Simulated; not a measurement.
# Sr2F2Zn2As2, r2SCAN: a self-consistent calculation at fixed positions

Program: an electronic-structure code (development build), plane waves with its own PAW datasets. The cell is a known structure type with other elements put in, then strained and with its atoms displaced. It was generated, and needn't be a real material.

## Input

Lengths are in Å, energies in eV and positions fractional. Keys for the starting density, mixing and convergence are left out.

```yaml
crystal:
  lattice:
    - [4.001658, 0.008936, 0.00661]
    - [0.008936, 4.015916, -0.007161]
    - [0.014775, -0.016006, 8.979885]
  atoms:
    - { symbol: Sr, position: [0.26299, 0.253073, 0.336968] }
    - { symbol: Sr, position: [0.74755, 0.753815, 0.652409] }
    - { symbol: F, position: [0.244089, 0.743612, 0.4995] }
    - { symbol: F, position: [0.737688, 0.256186, 0.502239] }
    - { symbol: Zn, position: [0.246362, 0.743455, 0.004429] }
    - { symbol: Zn, position: [0.747607, 0.242088, 0.003497] }
    - { symbol: As, position: [0.746845, 0.756244, 0.160088] }
    - { symbol: As, position: [0.255797, 0.235142, 0.84282] }
kpoints:
  mp_grid: { grid: [5, 5, 2], shift: [0.0, 0.0, 0.5] }
magnetization:
  spin_polarized: false
scf:
  occupations: { method: methfessel_paxton, width: 0.026 }
  lower_state_search: "off"
hamiltonian:
  pseudopotentials: { kind: paw }
  xc: r2scan
basis:
  ecutwfc: 500
```

## Result

- Free energy: -25121.0231 eV per cell, -3140.1279 eV per atom (its zero depends on the PAW datasets)
- Energy extrapolated to zero smearing: -25121.0231 eV per cell
- Valence electrons: 88
- k-points at the start of the run: 25
- Spin: not polarised

Electrons near each atom are the smooth valence density's integral over a sphere (radii in Å: Sr 1.40, F 0.96, Zn 1.40, As 1.40). The spheres may overlap, only waves up to 11 Å⁻¹ are summed, and the values aren't ionic charges.

| Atom | Electrons |
|---|---|
| Sr 1 | 8.08 |
| Sr 2 | 8.10 |
| F 3 | 6.78 |
| F 4 | 6.78 |
| Zn 5 | 11.49 |
| Zn 6 | 11.50 |
| As 7 | 14.40 |
| As 8 | 14.36 |

Long-wave Fourier components of the smooth valence density, as its integral over the cell times exp(-iG·r), in electrons:

| h k l | d, Å | Re | Im |
|---|---|---|---|
| 0 0 1 | 8.980 | 14.9 | -0.95 |
| 0 0 2 | 4.490 | 17.1 | -1.30 |
| 0 1 0 | 4.016 | 1.20 | 0.05 |
| 1 0 0 | 4.002 | -1.45 | 0.02 |
| 0 1 -1 | 3.671 | -8.47 | -1.20 |
| 0 1 1 | 3.661 | 11.2 | 0.24 |
| 1 0 1 | 3.660 | 9.82 | -0.33 |
| 1 0 -1 | 3.651 | -9.31 | -0.65 |
| 0 1 -2 | 2.999 | -27.7 | -0.12 |
| 0 0 3 | 2.993 | -5.18 | 0.40 |
| 1 0 2 | 2.992 | 27.3 | -0.21 |
| 0 1 2 | 2.988 | 25.8 | 0.54 |
| 1 0 -2 | 2.982 | -26.7 | 0.61 |
| 1 1 0 | 2.841 | -1.07 | 1.79 |

This state isn't known to be the ground state.
